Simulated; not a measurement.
# SrN2C, PBE: a self-consistent calculation at fixed positions

Program: an electronic-structure code (development build), plane waves with its own PAW datasets. The cell matches entry 2204347 of the Crystallography Open Database, at 1.015 times its volume per atom.

## Input

Lengths are in Å, energies in eV and positions fractional. Keys for the starting density, mixing and convergence are left out.

```yaml
crystal:
  lattice:
    - [1.996374, 3.457818, 0.0]
    - [-1.996374, 3.457818, 0.0]
    - [-1.996374, 1.152603, 5.033975]
  atoms:
    - { symbol: Sr, position: [0.5, 0.0, 0.5001] }
    - { symbol: "N", position: [0.082, 0.836, 0.246] }
    - { symbol: "N", position: [0.918, 0.164, 0.754] }
    - { symbol: C, position: [0.0, 0.0, 0.0] }
kpoints:
  mp_grid: { grid: [5, 6, 4], shift: [0.0, 0.0, 0.0] }
magnetization:
  spin_polarized: false
scf:
  occupations: { method: fermi_dirac, width: 0.0445 }
  lower_state_search: "off"
hamiltonian:
  pseudopotentials: { kind: paw }
  xc: pbe
basis:
  ecutwfc: 420
```

## Result

- Free energy: -4566.5627 eV per cell, -1141.6407 eV per atom (its zero depends on the PAW datasets)
- Energy extrapolated to zero smearing: -4566.5627 eV per cell
- Valence electrons: 24
- k-points at the start of the run: 62
- Spin: not polarised

Electrons near each atom are the smooth valence density's integral over a sphere (radii in Å: Sr 1.40, N 1.02, C 1.06). The spheres may overlap, only waves up to 11 Å⁻¹ are summed, and the values aren't ionic charges.

| Atom | Electrons |
|---|---|
| Sr 1 | 8.05 |
| N 2 | 5.32 |
| N 3 | 5.32 |
| C 4 | 5.19 |

Long-wave Fourier components of the smooth valence density, as the integral over the cell of the density times exp(-iG·r), in electrons:

| h k l | d, Å | Re | Im |
|---|---|---|---|
| 0 0 1 | 5.034 | -3.91 | 0.00 |
| 0 1 1 | 3.371 | 3.78 | 0.00 |
| 1 0 0 | 3.371 | 3.78 | 0.00 |
| 1 1 0 | 3.371 | 3.78 | 0.00 |
| 0 1 0 | 3.144 | 10.9 | 0.00 |
| 1 0 -1 | 3.144 | 10.9 | 0.00 |
| 1 1 1 | 3.144 | 10.9 | 0.00 |
| 1 0 1 | 2.550 | 2.67 | 0.00 |
| 1 1 -1 | 2.550 | 2.67 | 0.00 |
| 0 1 2 | 2.550 | 2.67 | 0.00 |
| 0 0 2 | 2.517 | -0.54 | 0.00 |
| 0 1 -1 | 2.275 | -6.06 | 0.00 |
| 1 1 2 | 2.275 | -6.07 | 0.00 |
| 1 0 -2 | 2.275 | -6.07 | 0.00 |

This state isn't known to be the ground state.
